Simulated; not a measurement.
# CH3, r2SCAN: a self-consistent calculation at fixed positions

Program: an electronic-structure code (development build), plane waves with its own PAW datasets. The system is an isolated atom, molecule or cluster in a periodic box.

## Input

Lengths are in Å, energies in eV and positions fractional. Keys for the starting density, mixing and convergence are left out.

```yaml
crystal:
  lattice:
    - [9.067264, 0.0, 0.0]
    - [0.0, 8.432705, 0.0]
    - [0.0, 0.0, 9.671097]
  atoms:
    - { symbol: C, position: [0.518056607, 0.551775292, 0.481051059], spin: 1.0 }
    - { symbol: H, position: [0.57529914, 0.431299809, 0.467315657] }
    - { symbol: H, position: [0.480817303, 0.558671946, 0.588316375] }
    - { symbol: H, position: [0.42470086, 0.568700191, 0.411683625] }
kpoints:
  mp_grid: { grid: [1, 1, 1], shift: [0.0, 0.0, 0.0] }
magnetization:
  spin_polarized: true
scf:
  occupations: { method: fermi_dirac }
hamiltonian:
  pseudopotentials: { kind: paw }
  xc: r2scan
basis:
  ecutwfc: 500
```

## Result

- Free energy: -298.0550 eV per cell, -74.5137 eV per atom (its zero depends on the PAW datasets)
- Energy extrapolated to zero smearing: -298.0550 eV per cell
- Valence electrons: 7
- k-points at the start of the run: 1
- Spin: collinear
- Total spin moment of the cell: about 1.0 μB

Electrons near each atom are the smooth valence density's integral over a sphere (radii in Å: C 1.06, H 0.66). The spheres may overlap, only waves up to 11 Å⁻¹ are summed, and the values aren't ionic charges. The spin moments are the program's own, from other spheres that don't overlap.

| Atom | Electrons | Spin moment, μB |
|---|---|---|
| C 1 | 4.12 | 0.18 |
| H 2 | 0.80 | 0.00 |
| H 3 | 0.87 | 0.00 |
| H 4 | 0.87 | 0.00 |

Long-wave Fourier components of the smooth valence density, as its integral over the cell times exp(-iG·r), in electrons:

| h k l | d, Å | Re | Im |
|---|---|---|---|
| 0 0 1 | 9.671 | -6.34 | -0.66 |
| 1 0 0 | 9.067 | -6.38 | 0.36 |
| 0 1 0 | 8.433 | -6.11 | 1.57 |
| 1 0 1 | 6.615 | 5.77 | 0.17 |
| 1 0 -1 | 6.615 | 5.80 | -0.94 |
| 0 1 1 | 6.356 | 5.64 | -0.83 |
| 0 1 -1 | 6.356 | 5.45 | -1.96 |
| 1 1 0 | 6.175 | 5.78 | -1.78 |
| 1 -1 0 | 6.175 | 5.38 | 1.15 |
| 1 1 1 | 5.205 | -5.31 | 1.09 |
| 1 1 -1 | 5.205 | -5.17 | 2.19 |
| 1 -1 1 | 5.205 | -4.81 | -1.37 |
| 1 -1 -1 | 5.205 | -4.98 | -0.56 |
| 0 0 2 | 4.835 | 4.70 | 1.09 |

This state isn't known to be the ground state.
